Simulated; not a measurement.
# VF3Na, PBE +U: a self-consistent calculation at fixed positions

Program: an electronic-structure code (development build), plane waves with its own PAW datasets. The cell is a known structure type with other elements put in, at an estimated volume. It was generated, and needn't be a real material.

## Input

Lengths are in Å, energies in eV and positions fractional. Keys for the starting density, mixing and convergence are left out.

```yaml
crystal:
  lattice:
    - [4.15239846, 0.0, 0.0]
    - [0.0, 4.15239846, 0.0]
    - [0.0, 0.0, 4.15239846]
  atoms:
    - { symbol: V, position: [0.0, 0.0, 0.0], spin: 3.0 }
    - { symbol: F, position: [0.5, 0.0, 0.0] }
    - { symbol: F, position: [0.0, 0.5, 0.0] }
    - { symbol: F, position: [0.0, 0.0, 0.5] }
    - { symbol: Na, position: [0.5, 0.5, 0.5] }
kpoints:
  mp_grid: { grid: [4, 4, 4], shift: [0.0, 0.0, 0.0] }
magnetization:
  spin_polarized: true
scf:
  occupations: { method: fermi_dirac, width: 0.0517 }
hamiltonian:
  pseudopotentials: { kind: paw }
  xc: pbe
  hubbard:
    projectors: all-electron-ortho-atomic
    sites: [{ species: V, l: d, u_eff: 5.18 }]
basis:
  ecutwfc: 420
```

## Result

- Free energy: -6826.7891 eV per cell, -1365.3578 eV per atom (its zero depends on the PAW datasets)
- Energy extrapolated to zero smearing: -6826.7891 eV per cell
- Valence electrons: 43
- k-points at the start of the run: 10
- Spin: collinear
- Total spin moment of the cell: about 3.0 μB

Electrons near each atom are the smooth valence density's integral over a sphere (radii in Å: V 1.40, F 0.96, Na 1.40). The spheres may overlap, only waves up to 11 Å⁻¹ are summed, and the values aren't ionic charges. The spin moments are the program's own, from other spheres that don't overlap.

| Atom | Electrons | Spin moment, μB |
|---|---|---|
| V 1 | 12.25 | 2.26 |
| F 2 | 6.74 | 0.02 |
| F 3 | 6.74 | 0.02 |
| F 4 | 6.74 | 0.02 |
| Na 5 | 8.08 | 0.00 |

Eigenvalues of the Hubbard occupation matrices (spin up; spin down):

- V 1 3d: 0.10 0.10 1.00 1.00 1.00; 0.03 0.03 0.03 0.09 0.09

Long-wave Fourier components of the smooth valence density, as its integral over the cell times exp(-iG·r), in electrons:

| h k l | d, Å | Re | Im |
|---|---|---|---|
| 0 0 1 | 4.152 | 8.86 | 0.00 |
| 0 1 0 | 4.152 | 8.86 | 0.00 |
| 1 0 0 | 4.152 | 8.86 | 0.00 |
| 0 1 1 | 2.936 | 9.34 | 0.00 |
| 0 1 -1 | 2.936 | 9.34 | 0.00 |
| 1 0 1 | 2.936 | 9.34 | 0.00 |
| 1 0 -1 | 2.936 | 9.34 | 0.00 |
| 1 1 0 | 2.936 | 9.34 | 0.00 |
| 1 -1 0 | 2.936 | 9.34 | 0.00 |
| 1 1 1 | 2.397 | -13.2 | 0.00 |
| 1 1 -1 | 2.397 | -13.2 | 0.00 |
| 1 -1 1 | 2.397 | -13.2 | 0.00 |
| 1 -1 -1 | 2.397 | -13.2 | 0.00 |
| 0 0 2 | 2.076 | 24.1 | 0.00 |

This state isn't known to be the ground state.
